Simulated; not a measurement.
# S4Rh2Ru, r2SCAN: a self-consistent calculation at fixed positions

Program: an electronic-structure code (development build), plane waves with its own PAW datasets. The cell is a known structure type with other elements put in, then strained and with its atoms displaced. It was generated, and needn't be a real material.

## Input

Lengths are in Å, energies in eV and positions fractional. Keys for the starting density, mixing and convergence are left out.

```yaml
crystal:
  lattice:
    - [0.014196, 3.385105, -0.026244]
    - [5.8297, -1.668592, 0.033139]
    - [2.809986, 0.051367, -5.186148]
  atoms:
    - { symbol: S, position: [0.114436, 0.21522, 0.53447] }
    - { symbol: S, position: [0.905316, 0.752048, 0.454786] }
    - { symbol: S, position: [0.660286, 0.25888, 0.025815] }
    - { symbol: S, position: [0.375372, 0.720244, 0.986807] }
    - { symbol: Rh, position: [0.722496, 0.469087, 0.28338] }
    - { symbol: Rh, position: [0.200196, 0.503233, 0.730246] }
    - { symbol: Ru, position: [0.99542, 0.995584, 0.00388] }
kpoints:
  mp_grid: { grid: [6, 4, 4], shift: [0.0, 0.0, 0.0] }
magnetization:
  spin_polarized: false
scf:
  occupations: { method: fermi_dirac }
  lower_state_search: "off"
hamiltonian:
  pseudopotentials: { kind: paw }
  xc: r2scan
basis:
  ecutwfc: 500
```

## Result

- Free energy: -22346.8484 eV per cell, -3192.4069 eV per atom (its zero depends on the PAW datasets)
- Energy extrapolated to zero smearing: -22346.7916 eV per cell
- Valence electrons: 74
- k-points at the start of the run: 52
- Spin: not polarised

Electrons near each atom are the smooth valence density's integral over a sphere (radii in Å: S 1.32, Rh 1.40, Ru 1.40). The spheres may overlap, only waves up to 11 Å⁻¹ are summed, and the values aren't ionic charges.

| Atom | Electrons |
|---|---|
| S 1 | 5.62 |
| S 2 | 5.75 |
| S 3 | 5.88 |
| S 4 | 5.73 |
| Rh 5 | 16.86 |
| Rh 6 | 16.85 |
| Ru 7 | 15.64 |

Long-wave Fourier components of the smooth valence density, as its integral over the cell times exp(-iG·r), in electrons:

| h k l | d, Å | Re | Im |
|---|---|---|---|
| 0 0 1 | 5.195 | 8.70 | -0.76 |
| 0 1 0 | 5.141 | -15.1 | -2.06 |
| 0 1 1 | 5.035 | 13.9 | 0.22 |
| 1 -1 0 | 3.215 | 6.26 | -0.52 |
| 1 0 0 | 3.215 | 12.7 | 0.85 |
| 0 1 -1 | 3.011 | 13.6 | 1.12 |
| 1 0 1 | 2.958 | 23.9 | 4.63 |
| 0 1 2 | 2.947 | 26.4 | -0.48 |
| 0 2 1 | 2.917 | 10.6 | 1.12 |
| 1 -1 -1 | 2.913 | 24.4 | 5.32 |
| 0 0 2 | 2.598 | -2.15 | 1.05 |
| 1 -1 1 | 2.584 | -15.3 | -1.12 |
| 0 2 0 | 2.571 | 18.9 | 2.37 |
| 1 0 -1 | 2.554 | -15.4 | -4.26 |

This state isn't known to be the ground state.
